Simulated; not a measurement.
# HgSnCu2S4, PBE with spin-orbit coupling: a self-consistent calculation at fixed positions

Program: an electronic-structure code (development build), plane waves with its own PAW datasets. The cell is strained, with displaced atoms. It was generated, and needn't be a real material.

## Input

Lengths are in Å, energies in eV and positions fractional. Keys for the starting density, mixing and convergence are left out.

```yaml
crystal:
  lattice:
    - [-0.009797, 5.553316, 0.034271]
    - [5.649511, -0.009797, -0.11418]
    - [2.930972, 2.738409, -5.280908]
  atoms:
    - { symbol: Hg, position: [0.997437, 0.980471, 0.034389] }
    - { symbol: Sn, position: [0.52286, 0.425278, 0.014113] }
    - { symbol: Cu, position: [0.237921, 0.743901, 0.535653] }
    - { symbol: Cu, position: [0.735336, 0.277055, 0.505019] }
    - { symbol: S, position: [0.561966, 0.574492, 0.217389] }
    - { symbol: S, position: [0.401642, 0.890637, 0.733663] }
    - { symbol: S, position: [0.155841, 0.101933, 0.289992] }
    - { symbol: S, position: [0.900578, 0.354144, 0.69115] }
kpoints:
  mp_grid: { grid: [4, 4, 4], shift: [0.5, 0.0, 0.0] }
magnetization:
  noncollinear: true
  spin_orbit: true
scf:
  occupations: { method: fermi_dirac }
hamiltonian:
  pseudopotentials: { kind: paw_fr }
  xc: pbe
basis:
  ecutwfc: 420
```

## Result

- Free energy: -36737.9763 eV per cell, -4592.2470 eV per atom (its zero depends on the PAW datasets)
- Energy extrapolated to zero smearing: -36737.9729 eV per cell
- Valence electrons: 96
- k-points at the start of the run: 32
- Spin: spinor wavefunctions, with every site's spin moment under 0.01 μB

Electrons near each atom are the smooth valence density's integral over a sphere (radii in Å: Hg 1.40, Sn 1.40, Cu 1.40, S 1.32). The spheres may overlap, only waves up to 11 Å⁻¹ are summed, and the values aren't ionic charges.

| Atom | Electrons |
|---|---|
| Hg 1 | 18.57 |
| Sn 2 | 12.96 |
| Cu 3 | 18.70 |
| Cu 4 | 18.89 |
| S 5 | 5.82 |
| S 6 | 5.38 |
| S 7 | 5.65 |
| S 8 | 5.61 |

Long-wave Fourier components of the smooth valence density, as its integral over the cell times exp(-iG·r), in electrons:

| h k l | d, Å | Re | Im |
|---|---|---|---|
| 0 0 1 | 5.237 | -8.64 | -0.31 |
| 0 1 1 | 5.058 | 5.29 | -2.20 |
| 1 0 0 | 4.932 | 3.64 | -0.20 |
| 0 1 0 | 4.886 | 3.37 | -3.96 |
| 1 0 1 | 4.881 | 4.85 | 1.06 |
| 1 -1 0 | 3.965 | -8.80 | -11.7 |
| 1 1 1 | 3.953 | -6.19 | 3.41 |
| 1 -1 -1 | 3.221 | 52.4 | 16.6 |
| 1 1 2 | 3.186 | 46.9 | -0.80 |
| 1 1 0 | 3.125 | 51.1 | -5.49 |
| 1 -1 1 | 3.105 | 47.0 | -19.3 |
| 0 1 2 | 3.026 | 6.33 | -4.06 |
| 1 0 -1 | 2.973 | 1.28 | 2.27 |
| 1 0 2 | 2.939 | 1.53 | 0.56 |

This state isn't known to be the ground state.
